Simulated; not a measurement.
# PbPt3, a composed functional: a self-consistent calculation at fixed positions

Program: an electronic-structure code (development build), plane waves with its own PAW datasets. The cell is a known structure type with other elements put in, at an estimated volume. It was generated, and needn't be a real material.

## Input

Lengths are in Å, energies in eV and positions fractional. Keys for the starting density, mixing and convergence are left out.

```yaml
crystal:
  lattice:
    - [4.135476, 0.0, 0.0]
    - [0.0, 4.135476, 0.0]
    - [0.0, 0.0, 3.964941]
  atoms:
    - { symbol: Pb, position: [0.0, 0.0, 0.0] }
    - { symbol: Pt, position: [0.5, 0.5, 0.0] }
    - { symbol: Pt, position: [0.0, 0.5, 0.5] }
    - { symbol: Pt, position: [0.5, 0.0, 0.5] }
kpoints:
  mp_grid: { grid: [4, 4, 5], shift: [0.0, 0.0, 0.5] }
magnetization:
  spin_polarized: false
scf:
  occupations: { method: fermi_dirac }
  lower_state_search: "off"
hamiltonian:
  pseudopotentials: { kind: paw }
  xc: { exchange: r2scan, correlation: pbe }
basis:
  ecutwfc: 500
```

## Result

- Free energy: -49524.5731 eV per cell, -12381.1433 eV per atom (its zero depends on the PAW datasets)
- Energy extrapolated to zero smearing: -49524.5532 eV per cell
- Valence electrons: 68
- k-points at the start of the run: 18
- Spin: not polarised

Electrons near each atom are the smooth valence density's integral over a sphere (radii in Å: Pb 1.40, Pt 1.40). The spheres may overlap, only waves up to 11 Å⁻¹ are summed, and the values aren't ionic charges.

| Atom | Electrons |
|---|---|
| Pb 1 | 12.16 |
| Pt 2 | 17.04 |
| Pt 3 | 17.05 |
| Pt 4 | 17.05 |

Long-wave Fourier components of the smooth valence density, as its integral over the cell times exp(-iG·r), in electrons:

| h k l | d, Å | Re | Im |
|---|---|---|---|
| 0 1 0 | 4.136 | -3.98 | 0.00 |
| 1 0 0 | 4.136 | -3.98 | 0.00 |
| 0 0 1 | 3.965 | -3.93 | 0.00 |
| 1 1 0 | 2.924 | -3.39 | 0.00 |
| 1 -1 0 | 2.924 | -3.39 | 0.00 |
| 0 1 1 | 2.862 | -3.32 | 0.00 |
| 0 1 -1 | 2.862 | -3.32 | 0.00 |
| 1 0 1 | 2.862 | -3.32 | 0.00 |
| 1 0 -1 | 2.862 | -3.32 | 0.00 |
| 1 1 1 | 2.353 | 30.3 | 0.00 |
| 1 1 -1 | 2.353 | 30.3 | 0.00 |
| 1 -1 1 | 2.353 | 30.3 | 0.00 |
| 1 -1 -1 | 2.353 | 30.3 | 0.00 |
| 0 2 0 | 2.068 | 24.9 | 0.00 |

This state isn't known to be the ground state.
